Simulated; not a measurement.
# Li4V4O8, PBE +U: a self-consistent calculation at fixed positions

Program: an electronic-structure code (development build), plane waves with its own PAW datasets. The cell is a known structure type with other elements put in, at an estimated volume. It was generated, and needn't be a real material.

## Input

Lengths are in Å, energies in eV and positions fractional. Keys for the starting density, mixing and convergence are left out.

```yaml
crystal:
  lattice:
    - [4.65130321, 0.0, 0.0]
    - [0.0, 5.84523457, 0.0]
    - [0.0, 0.0, 5.70933564]
  atoms:
    - { symbol: Li, position: [0.25, 0.111, 0.125] }
    - { symbol: Li, position: [0.25, 0.111, 0.625] }
    - { symbol: Li, position: [0.75, 0.889, 0.375] }
    - { symbol: Li, position: [0.75, 0.889, 0.875] }
    - { symbol: V, position: [0.25, 0.6324, 0.125] }
    - { symbol: V, position: [0.25, 0.6324, 0.625] }
    - { symbol: V, position: [0.75, 0.3676, 0.375] }
    - { symbol: V, position: [0.75, 0.3676, 0.875] }
    - { symbol: O, position: [0.75, 0.1406, 0.125] }
    - { symbol: O, position: [0.75, 0.1406, 0.625] }
    - { symbol: O, position: [0.25, 0.8594, 0.375] }
    - { symbol: O, position: [0.25, 0.8594, 0.875] }
    - { symbol: O, position: [0.75, 0.5993, 0.125] }
    - { symbol: O, position: [0.75, 0.5993, 0.625] }
    - { symbol: O, position: [0.25, 0.4007, 0.375] }
    - { symbol: O, position: [0.25, 0.4007, 0.875] }
kpoints:
  mp_grid: { grid: [4, 3, 3], shift: [0.0, 0.5, 0.0] }
magnetization:
  spin_polarized: true
scf:
  occupations: { method: cold, width: 0.0728 }
hamiltonian:
  pseudopotentials: { kind: paw }
  xc: pbe
  hubbard:
    projectors: all-electron-ortho-atomic
    sites: [{ species: V, l: d, u_eff: 4.37 }]
basis:
  ecutwfc: 420
```

## Result

- Free energy: -17011.0852 eV per cell, -1063.1928 eV per atom (its zero depends on the PAW datasets)
- Energy extrapolated to zero smearing: -17011.0852 eV per cell
- Valence electrons: 112
- k-points at the start of the run: 19 (the crystal's symmetry wasn't imposed)
- Spin: collinear
- Total spin moment of the cell: about 0.0 μB

Electrons near each atom are the smooth valence density's integral over a sphere (radii in Å: Li 1.40, V 1.40, O 0.95). The spheres may overlap, only waves up to 11 Å⁻¹ are summed, and the values aren't ionic charges. The spin moments are the program's own, from other spheres that don't overlap.

| Atom | Electrons | Spin moment, μB |
|---|---|---|
| Li 1 | 3.16 | 0.00 |
| Li 2 | 3.16 | 0.00 |
| Li 3 | 3.16 | 0.00 |
| Li 4 | 3.16 | 0.00 |
| V 5 | 12.75 | 1.50 |
| V 6 | 12.75 | -1.50 |
| V 7 | 12.75 | -1.50 |
| V 8 | 12.75 | 1.50 |
| O 9 | 5.76 | 0.00 |
| O 10 | 5.76 | 0.00 |
| O 11 | 5.76 | 0.00 |
| O 12 | 5.76 | 0.00 |
| O 13 | 5.76 | -0.01 |
| O 14 | 5.76 | 0.01 |
| O 15 | 5.76 | 0.01 |
| O 16 | 5.76 | -0.01 |

Long-wave Fourier components of the smooth valence density, as its integral over the cell times exp(-iG·r), in electrons:

| h k l | d, Å | Re | Im |
|---|---|---|---|
| 0 1 0 | 5.845 | -26.2 | 0.00 |
| 1 1 0 | 3.640 | 26.0 | 0.00 |
| 1 -1 0 | 3.640 | -26.0 | 0.00 |
| 0 2 0 | 2.923 | 0.51 | 0.00 |
| 0 1 2 | 2.565 | 14.1 | 0.00 |
| 0 1 -2 | 2.565 | -14.1 | 0.00 |
| 1 2 0 | 2.475 | -4.90 | 0.00 |
| 1 -2 0 | 2.475 | 4.90 | 0.00 |
| 1 0 2 | 2.433 | -3.93 | 0.00 |
| 1 0 -2 | 2.433 | 3.93 | 0.00 |
| 2 0 0 | 2.326 | -62.4 | 0.00 |
| 1 1 2 | 2.246 | 10.1 | 0.00 |
| 1 1 -2 | 2.246 | -10.1 | 0.00 |
| 1 -1 2 | 2.246 | 10.1 | 0.00 |

This state isn't known to be the ground state.
